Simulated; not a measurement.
# Ir8Ca4, r2SCAN: a self-consistent calculation at fixed positions

Program: an electronic-structure code (development build), plane waves with its own PAW datasets. The cell is a known structure type with other elements put in, at an estimated volume. It was generated, and needn't be a real material.

## Input

Lengths are in Å, energies in eV and positions fractional. Keys for the starting density, mixing and convergence are left out.

```yaml
crystal:
  lattice:
    - [3.070673, 5.318558, 0.0]
    - [-3.070673, 5.318558, 0.0]
    - [0.0, 0.0, 9.962696]
  atoms:
    - { symbol: Ir, position: [0.0, 0.0, 0.0] }
    - { symbol: Ir, position: [0.0, 0.0, 0.5] }
    - { symbol: Ir, position: [0.83119, 0.83119, 0.25] }
    - { symbol: Ir, position: [0.16881, 0.66238, 0.75] }
    - { symbol: Ir, position: [0.33762, 0.83119, 0.25] }
    - { symbol: Ir, position: [0.16881, 0.16881, 0.75] }
    - { symbol: Ir, position: [0.83119, 0.33762, 0.25] }
    - { symbol: Ir, position: [0.66238, 0.16881, 0.75] }
    - { symbol: Ca, position: [0.3333, 0.3334, 0.06193] }
    - { symbol: Ca, position: [0.6666, 0.6667, 0.56193] }
    - { symbol: Ca, position: [0.3333, 0.3334, 0.43807] }
    - { symbol: Ca, position: [0.6667, 0.6667, 0.93807] }
kpoints:
  mp_grid: { grid: [4, 4, 2], shift: [0.0, 0.0, 0.5] }
magnetization:
  spin_polarized: false
scf:
  occupations: { method: fermi_dirac }
  lower_state_search: "off"
hamiltonian:
  pseudopotentials: { kind: paw }
  xc: r2scan
basis:
  ecutwfc: 500
```

## Result

- Free energy: -102868.0316 eV per cell, -8572.3360 eV per atom (its zero depends on the PAW datasets)
- Energy extrapolated to zero smearing: -102867.7476 eV per cell
- Valence electrons: 176
- k-points at the start of the run: 10
- Spin: not polarised

Electrons near each atom are the smooth valence density's integral over a sphere (radii in Å: Ir 1.40, Ca 1.40). The spheres may overlap, only waves up to 11 Å⁻¹ are summed, and the values aren't ionic charges.

| Atom | Electrons |
|---|---|
| Ir 1 | 15.44 |
| Ir 2 | 15.44 |
| Ir 3 | 15.46 |
| Ir 4 | 15.46 |
| Ir 5 | 15.46 |
| Ir 6 | 15.46 |
| Ir 7 | 15.46 |
| Ir 8 | 15.46 |
| Ca 9 | 8.24 |
| Ca 10 | 8.24 |
| Ca 11 | 8.24 |
| Ca 12 | 8.24 |

Long-wave Fourier components of the smooth valence density, as the integral over the cell of the density times exp(-iG·r), in electrons:

| h k l | d, Å | Re | Im |
|---|---|---|---|
| 0 1 0 | 5.319 | 25.7 | 0.01 |
| 1 0 0 | 5.319 | 25.7 | 0.00 |
| 1 1 0 | 5.319 | 25.7 | 0.00 |
| 0 0 2 | 4.981 | -33.9 | 0.00 |
| 0 1 1 | 4.692 | 14.5 | 0.00 |
| 0 1 -1 | 4.692 | -14.5 | 0.00 |
| 1 0 1 | 4.692 | 14.5 | 0.00 |
| 1 0 -1 | 4.692 | -14.5 | 0.00 |
| 1 1 1 | 4.692 | -14.5 | 0.00 |
| 1 1 -1 | 4.692 | 14.5 | 0.00 |
| 0 1 2 | 3.636 | 3.86 | 0.00 |
| 0 1 -2 | 3.636 | 3.86 | 0.00 |
| 1 0 2 | 3.636 | 3.86 | 0.00 |
| 1 0 -2 | 3.636 | 3.86 | 0.00 |

This state isn't known to be the ground state.
